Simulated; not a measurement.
# Li4Ir4Ga4, r2SCAN: a self-consistent calculation at fixed positions

Program: an electronic-structure code (development build), plane waves with its own PAW datasets. The cell is a known structure type with other elements put in, at an estimated volume. It was generated, and needn't be a real material.

## Input

Lengths are in Å, energies in eV and positions fractional. Keys for the starting density, mixing and convergence are left out.

```yaml
crystal:
  lattice:
    - [0.0, 5.076959, 3.392034]
    - [0.0, -5.076959, 3.392034]
    - [5.804616, 0.0, -3.392034]
  atoms:
    - { symbol: Li, position: [0.5, 0.5, 0.0] }
    - { symbol: Li, position: [0.0, 0.5, 0.5] }
    - { symbol: Li, position: [0.0, 0.5, 0.0] }
    - { symbol: Li, position: [0.0, 0.0, 0.5] }
    - { symbol: Ir, position: [0.50734, 0.25734, 0.51468] }
    - { symbol: Ir, position: [0.24266, 0.99266, 0.98532] }
    - { symbol: Ir, position: [0.49266, 0.74266, 0.48532] }
    - { symbol: Ir, position: [0.75734, 0.00734, 0.01468] }
    - { symbol: Ga, position: [0.198, 0.302, 0.25] }
    - { symbol: Ga, position: [0.552, 0.948, 0.25] }
    - { symbol: Ga, position: [0.802, 0.698, 0.75] }
    - { symbol: Ga, position: [0.448, 0.052, 0.75] }
kpoints:
  mp_grid: { grid: [4, 4, 3], shift: [0.5, 0.5, 0.5] }
magnetization:
  spin_polarized: false
scf:
  occupations: { method: cold, width: 0.0713 }
  lower_state_search: "off"
hamiltonian:
  pseudopotentials: { kind: paw }
  xc: r2scan
basis:
  ecutwfc: 500
```

## Result

- Free energy: -63779.3989 eV per cell, -5314.9499 eV per atom (its zero depends on the PAW datasets)
- Energy extrapolated to zero smearing: -63779.4001 eV per cell
- Valence electrons: 132
- k-points at the start of the run: 16
- Spin: not polarised

Electrons near each atom are the smooth valence density's integral over a sphere (radii in Å: Li 1.40, Ir 1.40, Ga 1.40). The spheres may overlap, only waves up to 11 Å⁻¹ are summed, and the values aren't ionic charges.

| Atom | Electrons |
|---|---|
| Li 1 | 2.66 |
| Li 2 | 2.66 |
| Li 3 | 2.66 |
| Li 4 | 2.66 |
| Ir 5 | 16.26 |
| Ir 6 | 16.26 |
| Ir 7 | 16.26 |
| Ir 8 | 16.26 |
| Ga 9 | 13.01 |
| Ga 10 | 13.01 |
| Ga 11 | 13.01 |
| Ga 12 | 13.01 |

Long-wave Fourier components of the smooth valence density, as its integral over the cell times exp(-iG·r), in electrons:

| h k l | d, Å | Re | Im |
|---|---|---|---|
| 1 0 0 | 5.074 | -36.1 | 0.00 |
| 0 1 0 | 5.074 | 36.1 | 0.00 |
| 0 1 -1 | 5.074 | 36.1 | 0.00 |
| 1 0 -1 | 5.074 | 36.1 | 0.00 |
| 1 -1 1 | 3.821 | 29.6 | 0.00 |
| 1 -1 -1 | 3.821 | -29.6 | 0.00 |
| 0 1 1 | 3.191 | 8.36 | 0.00 |
| 1 0 1 | 3.191 | 8.36 | 0.00 |
| 1 0 -2 | 3.191 | -8.35 | 0.00 |
| 0 1 -2 | 3.191 | 8.35 | 0.00 |
| 1 -2 0 | 2.930 | -2.52 | 0.00 |
| 1 -2 1 | 2.930 | 2.52 | 0.00 |
| 2 -1 0 | 2.930 | 2.52 | 0.00 |
| 2 -1 -1 | 2.930 | 2.52 | 0.00 |

This state isn't known to be the ground state.
